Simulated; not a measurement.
# Sr2Zn4, PBE: a self-consistent calculation at fixed positions

Program: an electronic-structure code (development build), plane waves with its own PAW datasets. The cell is strained, with displaced atoms. It was generated, and needn't be a real material.

## Input

Lengths are in Å, energies in eV and positions fractional. Keys for the starting density, mixing and convergence are left out.

```yaml
crystal:
  lattice:
    - [-2.414445, 3.89921, 3.960214]
    - [4.838696, -0.00424, 0.010219]
    - [2.407529, 3.928613, -3.993749]
  atoms:
    - { symbol: Sr, position: [0.313728, 0.10614, 0.172579] }
    - { symbol: Sr, position: [0.711527, 0.930159, 0.796392] }
    - { symbol: Zn, position: [0.28052, 0.377402, 0.591971] }
    - { symbol: Zn, position: [0.87422, 0.309471, 0.220081] }
    - { symbol: Zn, position: [0.740271, 0.695227, 0.378981] }
    - { symbol: Zn, position: [0.091085, 0.649991, 0.799626] }
kpoints:
  mp_grid: { grid: [3, 4, 3], shift: [0.0, 0.0, 0.0] }
magnetization:
  spin_polarized: false
scf:
  occupations: { method: fermi_dirac, width: 0.0127 }
  lower_state_search: "off"
hamiltonian:
  pseudopotentials: { kind: paw }
  xc: pbe
basis:
  ecutwfc: 420
```

## Result

- Free energy: -20365.7768 eV per cell, -3394.2961 eV per atom (its zero depends on the PAW datasets)
- Energy extrapolated to zero smearing: -20365.7756 eV per cell
- Valence electrons: 68
- k-points at the start of the run: 19
- Spin: not polarised

Electrons near each atom are the smooth valence density's integral over a sphere (radii in Å: Sr 1.40, Zn 1.40). The spheres may overlap, only waves up to 11 Å⁻¹ are summed, and the values aren't ionic charges.

| Atom | Electrons |
|---|---|
| Sr 1 | 8.02 |
| Sr 2 | 8.04 |
| Zn 3 | 11.06 |
| Zn 4 | 11.20 |
| Zn 5 | 11.12 |
| Zn 6 | 11.11 |

Long-wave Fourier components of the smooth valence density, as its integral over the cell times exp(-iG·r), in electrons:

| h k l | d, Å | Re | Im |
|---|---|---|---|
| 0 0 1 | 5.606 | -5.71 | -1.30 |
| 1 0 0 | 5.559 | 9.08 | 2.39 |
| 0 1 0 | 4.143 | -9.08 | -0.02 |
| 1 -1 -1 | 4.128 | -7.92 | -1.91 |
| 1 -1 0 | 4.119 | 2.19 | 3.28 |
| 0 1 1 | 4.113 | -2.61 | -3.73 |
| 1 0 -1 | 3.982 | -8.70 | -1.46 |
| 1 0 1 | 3.914 | 17.2 | 0.86 |
| 0 1 -1 | 2.874 | 17.1 | 1.30 |
| 1 -1 -2 | 2.862 | 11.2 | 0.43 |
| 1 1 0 | 2.860 | -15.6 | 5.61 |
| 1 -1 1 | 2.853 | -20.2 | -5.13 |
| 2 -1 -1 | 2.851 | -16.9 | 0.58 |
| 0 1 2 | 2.844 | -23.7 | 0.05 |

This state isn't known to be the ground state.
